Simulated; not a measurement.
# Te8Au2Ag2, PBE: a self-consistent calculation at fixed positions

Program: an electronic-structure code (development build), plane waves with its own PAW datasets. The cell matches entry 2310989 of the Crystallography Open Database, at 0.965 times its volume per atom.

## Input

Lengths are in Å, energies in eV and positions fractional. Keys for the starting density, mixing and convergence are left out.

```yaml
crystal:
  lattice:
    - [8.85381669, 0.0, 0.0]
    - [0.0, 4.43678984, 0.0]
    - [-11.89593276, 0.0, 8.19726072]
  atoms:
    - { symbol: Te, position: [0.298, 0.031, 0.999] }
    - { symbol: Te, position: [0.702, 0.031, 0.501] }
    - { symbol: Te, position: [0.702, 0.969, 0.001] }
    - { symbol: Te, position: [0.298, 0.969, 0.499] }
    - { symbol: Au, position: [0.0, 0.0, 0.0] }
    - { symbol: Au, position: [0.0, 0.0, 0.5] }
    - { symbol: Ag, position: [0.0, 0.433, 0.25] }
    - { symbol: Ag, position: [0.0, 0.567, 0.75] }
    - { symbol: Te, position: [0.277, 0.425, 0.235] }
    - { symbol: Te, position: [0.723, 0.425, 0.265] }
    - { symbol: Te, position: [0.723, 0.575, 0.765] }
    - { symbol: Te, position: [0.277, 0.575, 0.735] }
kpoints:
  mp_grid: { grid: [4, 4, 3], shift: [0.0, 0.5, 0.5] }
magnetization:
  spin_polarized: false
scf:
  occupations: { method: cold, width: 0.246 }
hamiltonian:
  pseudopotentials: { kind: paw }
  xc: pbe
basis:
  ecutwfc: 420
```

## Result

- Free energy: -97319.6272 eV per cell, -8109.9689 eV per atom (its zero depends on the PAW datasets)
- Energy extrapolated to zero smearing: -97319.6352 eV per cell
- Valence electrons: 204
- k-points at the start of the run: 14
- Spin: not polarised

Electrons near each atom are the smooth valence density's integral over a sphere (radii in Å: Te 1.40, Au 1.40, Ag 1.40). The spheres may overlap, only waves up to 11 Å⁻¹ are summed, and the values aren't ionic charges.

| Atom | Electrons |
|---|---|
| Te 1 | 14.07 |
| Te 2 | 14.07 |
| Te 3 | 14.07 |
| Te 4 | 14.07 |
| Au 5 | 17.94 |
| Au 6 | 17.94 |
| Ag 7 | 18.15 |
| Ag 8 | 18.15 |
| Te 9 | 14.09 |
| Te 10 | 14.09 |
| Te 11 | 14.09 |
| Te 12 | 14.09 |

Long-wave Fourier components of the smooth valence density, as its integral over the cell times exp(-iG·r), in electrons:

| h k l | d, Å | Re | Im |
|---|---|---|---|
| 1 0 -2 | 7.223 | 1.92 | 0.00 |
| 1 0 0 | 5.024 | 39.9 | 0.00 |
| 0 1 0 | 4.437 | 6.05 | 0.00 |
| 2 0 -2 | 4.150 | 0.91 | 0.00 |
| 0 0 2 | 4.099 | -0.42 | 0.00 |
| 1 1 -1 | 3.913 | -1.65 | 0.00 |
| 1 -1 -1 | 3.913 | 1.65 | 0.00 |
| 0 1 1 | 3.902 | -32.3 | 0.00 |
| 0 1 -1 | 3.902 | 32.3 | 0.00 |
| 1 1 -2 | 3.780 | 26.7 | 0.00 |
| 1 -1 -2 | 3.780 | 26.7 | 0.00 |
| 2 0 -4 | 3.611 | -12.1 | 0.00 |
| 1 1 0 | 3.325 | -4.98 | 0.00 |
| 1 -1 0 | 3.325 | -4.98 | 0.00 |

This state isn't known to be the ground state.
